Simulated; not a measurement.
# RuPd2, r2SCAN: a self-consistent calculation at fixed positions

Program: an electronic-structure code (development build), plane waves with its own PAW datasets. The cell is a known structure type with other elements put in, then strained and with its atoms displaced. It was generated, and needn't be a real material.

## Input

Lengths are in Å, energies in eV and positions fractional. Keys for the starting density, mixing and convergence are left out.

```yaml
crystal:
  lattice:
    - [3.426573, 0.124168, -0.081947]
    - [-1.605754, 2.986905, 0.037406]
    - [-0.128473, -0.006458, 5.386403]
  atoms:
    - { symbol: Ru, position: [0.009965, 0.03217, 0.009665] }
    - { symbol: Pd, position: [0.281696, 0.629213, 0.261779] }
    - { symbol: Pd, position: [0.656506, 0.327333, 0.732781] }
kpoints:
  mp_grid: { grid: [6, 6, 4], shift: [0.0, 0.0, 0.0] }
magnetization:
  spin_polarized: false
scf:
  occupations: { method: tetrahedron }
  lower_state_search: "off"
hamiltonian:
  pseudopotentials: { kind: paw }
  xc: r2scan
basis:
  ecutwfc: 500
```

## Result

- Free energy: -19858.5799 eV per cell, -6619.5266 eV per atom (its zero depends on the PAW datasets)
- Valence electrons: 52
- k-points at the start of the run: 76
- Spin: not polarised

Electrons near each atom are the smooth valence density's integral over a sphere (radii in Å: Ru 1.40, Pd 1.40). The spheres may overlap, only waves up to 11 Å⁻¹ are summed, and the values aren't ionic charges.

| Atom | Electrons |
|---|---|
| Ru 1 | 15.43 |
| Pd 2 | 17.46 |
| Pd 3 | 17.31 |

Long-wave Fourier components of the smooth valence density, as its integral over the cell times exp(-iG·r), in electrons:

| h k l | d, Å | Re | Im |
|---|---|---|---|
| 0 0 1 | 5.382 | 10.7 | -0.85 |
| 1 0 0 | 3.075 | 0.92 | -2.33 |
| 0 1 0 | 3.043 | -4.03 | -3.82 |
| 1 -1 0 | 2.893 | -2.68 | 0.59 |
| 1 0 -1 | 2.720 | 28.7 | 3.58 |
| 0 0 2 | 2.691 | -12.3 | -1.78 |
| 0 1 1 | 2.649 | 25.9 | 0.56 |
| 0 1 -1 | 2.649 | -7.34 | -3.09 |
| 1 0 1 | 2.622 | -9.62 | -4.92 |
| 1 -1 -1 | 2.592 | -8.24 | 1.00 |
| 1 -1 1 | 2.506 | 25.5 | 1.93 |
| 1 0 -2 | 2.069 | 9.40 | 0.88 |
| 0 1 2 | 2.016 | 11.9 | -0.79 |
| 0 1 -2 | 2.016 | 16.6 | 0.65 |

This state isn't known to be the ground state.
